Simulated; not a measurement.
# MnMg15O16, r2SCAN +U: a self-consistent calculation at fixed positions

Program: an electronic-structure code (development build), plane waves with its own PAW datasets. The cell is a crystal's, with a point defect. It was generated, and needn't be a real material.

## Input

Lengths are in Å, energies in eV and positions fractional. Keys for the starting density, mixing and convergence are left out.

```yaml
crystal:
  lattice:
    - [-4.2347097, 4.2347097, 4.2347097]
    - [4.2347097, -4.2347097, 4.2347097]
    - [4.2347097, 4.2347097, -4.2347097]
  atoms:
    - { symbol: Mn, position: [0.0, 0.0, 0.0], spin: 3.0 }
    - { symbol: Mg, position: [0.0, 0.25, 0.75] }
    - { symbol: Mg, position: [0.0, 0.5, 0.5] }
    - { symbol: Mg, position: [0.0, 0.75, 0.25] }
    - { symbol: Mg, position: [0.25, 0.0, 0.75] }
    - { symbol: Mg, position: [0.25, 0.25, 0.5] }
    - { symbol: Mg, position: [0.25, 0.5, 0.25] }
    - { symbol: Mg, position: [0.25, 0.75, 0.0] }
    - { symbol: Mg, position: [0.5, 0.0, 0.5] }
    - { symbol: Mg, position: [0.5, 0.25, 0.25] }
    - { symbol: Mg, position: [0.5, 0.5, 0.0] }
    - { symbol: Mg, position: [0.5, 0.75, 0.75] }
    - { symbol: Mg, position: [0.75, 0.0, 0.25] }
    - { symbol: Mg, position: [0.75, 0.25, 0.0] }
    - { symbol: Mg, position: [0.75, 0.5, 0.75] }
    - { symbol: Mg, position: [0.75, 0.75, 0.5] }
    - { symbol: O, position: [0.5, 0.5, 0.5] }
    - { symbol: O, position: [0.5, 0.75, 0.25] }
    - { symbol: O, position: [0.5, 0.0, 0.0] }
    - { symbol: O, position: [0.5, 0.25, 0.75] }
    - { symbol: O, position: [0.75, 0.5, 0.25] }
    - { symbol: O, position: [0.75, 0.75, 0.0] }
    - { symbol: O, position: [0.75, 0.0, 0.75] }
    - { symbol: O, position: [0.75, 0.25, 0.5] }
    - { symbol: O, position: [0.0, 0.5, 0.0] }
    - { symbol: O, position: [0.0, 0.75, 0.75] }
    - { symbol: O, position: [0.0, 0.0, 0.5] }
    - { symbol: O, position: [0.0, 0.25, 0.25] }
    - { symbol: O, position: [0.25, 0.5, 0.75] }
    - { symbol: O, position: [0.25, 0.75, 0.5] }
    - { symbol: O, position: [0.25, 0.0, 0.25] }
    - { symbol: O, position: [0.25, 0.25, 0.0] }
kpoints:
  mp_grid: { grid: [3, 3, 3], shift: [0.5, 0.5, 0.5] }
magnetization:
  spin_polarized: true
scf:
  occupations: { method: fermi_dirac }
hamiltonian:
  pseudopotentials: { kind: paw }
  xc: r2scan
  hubbard:
    projectors: all-electron-ortho-atomic
    sites: [{ species: Mn, l: d, u_eff: 4.62 }]
basis:
  ecutwfc: 500
total_charge: 2
```

## Result

- Free energy: -41964.9738 eV per cell, -1311.4054 eV per atom (its zero depends on the PAW datasets)
- Energy extrapolated to zero smearing: -41964.9177 eV per cell
- Valence electrons: 259
- k-points at the start of the run: 4
- Spin: collinear

Electrons near each atom are the smooth valence density's integral over a sphere (radii in Å: Mn 1.40, Mg 1.40, O 0.95). The spheres may overlap, only waves up to 11 Å⁻¹ are summed, and the values aren't ionic charges. The spin moments are the program's own, from other spheres that don't overlap.

| Atom | Electrons | Spin moment, μB |
|---|---|---|
| Mn 1 | 14.30 | 3.72 |
| Mg 2 | 9.60 | 0.00 |
| Mg 3 | 9.56 | 0.00 |
| Mg 4 | 9.60 | 0.00 |
| Mg 5 | 9.60 | 0.00 |
| Mg 6 | 9.60 | 0.00 |
| Mg 7 | 9.60 | 0.00 |
| Mg 8 | 9.60 | 0.00 |
| Mg 9 | 9.56 | 0.00 |
| Mg 10 | 9.60 | 0.00 |
| Mg 11 | 9.56 | 0.00 |
| Mg 12 | 9.60 | 0.00 |
| Mg 13 | 9.60 | 0.00 |
| Mg 14 | 9.60 | 0.00 |
| Mg 15 | 9.60 | 0.00 |
| Mg 16 | 9.60 | 0.00 |
| O 17 | 5.79 | -0.01 |
| O 18 | 5.78 | -0.04 |
| O 19 | 5.79 | -0.01 |
| O 20 | 5.78 | -0.04 |
| O 21 | 5.78 | -0.04 |
| O 22 | 5.75 | -0.12 |
| O 23 | 5.75 | -0.12 |
| O 24 | 5.78 | -0.04 |
| O 25 | 5.79 | -0.01 |
| O 26 | 5.75 | -0.12 |
| O 27 | 5.79 | -0.01 |
| O 28 | 5.75 | -0.12 |
| O 29 | 5.78 | -0.04 |
| O 30 | 5.78 | -0.04 |
| O 31 | 5.75 | -0.12 |
| O 32 | 5.75 | -0.12 |

Eigenvalues of the Hubbard occupation matrices (spin up; spin down):

- Mn 1 3d: 0.78 0.78 1.00 1.00 1.00; 0.05 0.05 0.05 0.15 0.15

Long-wave Fourier components of the smooth valence density, as its integral over the cell times exp(-iG·r), in electrons:

| h k l | d, Å | Re | Im |
|---|---|---|---|
| 0 0 1 | 5.989 | 4.23 | 0.00 |
| 0 1 0 | 5.989 | 4.23 | 0.00 |
| 0 1 -1 | 5.989 | 4.23 | 0.00 |
| 1 0 0 | 5.989 | 4.23 | 0.00 |
| 1 -1 0 | 5.989 | 4.23 | 0.00 |
| 1 0 -1 | 5.989 | 4.23 | 0.00 |
| 1 1 -1 | 4.235 | 3.58 | 0.00 |
| 1 -1 1 | 4.235 | 3.58 | 0.00 |
| 1 -1 -1 | 4.235 | 3.58 | 0.00 |
| 0 1 -2 | 3.458 | 3.57 | 0.00 |
| 0 2 -1 | 3.458 | 3.57 | 0.00 |
| 1 0 1 | 3.458 | 3.57 | 0.00 |
| 1 1 0 | 3.458 | 3.57 | 0.00 |
| 1 1 -2 | 3.458 | 3.57 | 0.00 |

This state isn't known to be the ground state.
